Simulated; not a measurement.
# Au2Cr2S4, r2SCAN: a self-consistent calculation at fixed positions

Program: an electronic-structure code (development build), plane waves with its own PAW datasets. The cell matches entry 1510099 of the Crystallography Open Database, at 0.974 times its volume per atom.

## Input

Lengths are in Å, energies in eV and positions fractional. Keys for the starting density, mixing and convergence are left out.

```yaml
crystal:
  lattice:
    - [0.0, 1.9926844, 14.18186699]
    - [3.45144237, 0.0, 0.0]
    - [0.0, -1.99269431, 7.0909335]
  atoms:
    - { symbol: Au, position: [0.33275, 0.49995, 0.8327] }
    - { symbol: Au, position: [0.83275, 0.99995, 0.8327] }
    - { symbol: Cr, position: [0.3333, 0.0, 0.3333] }
    - { symbol: Cr, position: [0.8333, 0.5, 0.3333] }
    - { symbol: S, position: [0.44035, 0.49995, 0.9403] }
    - { symbol: S, position: [0.94035, 0.99995, 0.9403] }
    - { symbol: S, position: [0.22535, 0.49995, 0.7253] }
    - { symbol: S, position: [0.72535, 0.99995, 0.7253] }
kpoints:
  mp_grid: { grid: [3, 5, 6], shift: [0.5, 0.0, 0.5] }
magnetization:
  spin_polarized: true
scf:
  occupations: { method: fermi_dirac }
hamiltonian:
  pseudopotentials: { kind: paw }
  xc: r2scan
total_charge: 2
basis:
  ecutwfc: 500
```

## Result

- Free energy: -36741.5335 eV per cell, -4592.6917 eV per atom (its zero depends on the PAW datasets)
- Energy extrapolated to zero smearing: -36741.4632 eV per cell
- Valence electrons: 88
- k-points at the start of the run: 45
- Spin: collinear
- Total spin moment of the cell: about 4.4 μB

Electrons near each atom are the smooth valence density's integral over a sphere (radii in Å: Au 1.40, Cr 1.40, S 1.32). The spheres may overlap, only waves up to 11 Å⁻¹ are summed, and the values aren't ionic charges. The spin moments are the program's own, from other spheres that don't overlap.

| Atom | Electrons | Spin moment, μB |
|---|---|---|
| Au 1 | 17.71 | -0.15 |
| Au 2 | 17.71 | -0.15 |
| Cr 3 | 13.44 | 2.49 |
| Cr 4 | 13.44 | 2.49 |
| S 5 | 5.43 | -0.17 |
| S 6 | 5.43 | -0.17 |
| S 7 | 5.45 | -0.17 |
| S 8 | 5.45 | -0.17 |

Long-wave Fourier components of the smooth valence density, as its integral over the cell times exp(-iG·r), in electrons:

| h k l | d, Å | Re | Im |
|---|---|---|---|
| 2 0 1 | 7.091 | 0.06 | -0.29 |
| 4 0 2 | 3.546 | 39.1 | 0.48 |
| 0 0 1 | 2.960 | 6.08 | 10.8 |
| 1 1 0 | 2.960 | 6.08 | 10.8 |
| 1 -1 0 | 2.960 | 6.09 | 10.7 |
| 1 1 1 | 2.878 | -21.4 | 36.7 |
| 1 -1 1 | 2.878 | -21.4 | 36.7 |
| 2 0 0 | 2.878 | -21.4 | 36.7 |
| 2 0 2 | 2.606 | -14.8 | -26.2 |
| 3 1 1 | 2.606 | -14.8 | -26.2 |
| 3 -1 1 | 2.606 | -14.8 | -26.2 |
| 3 1 2 | 2.446 | -1.50 | 3.09 |
| 3 -1 2 | 2.446 | -1.51 | 3.09 |
| 4 0 1 | 2.446 | -1.50 | 3.08 |

This state isn't known to be the ground state.
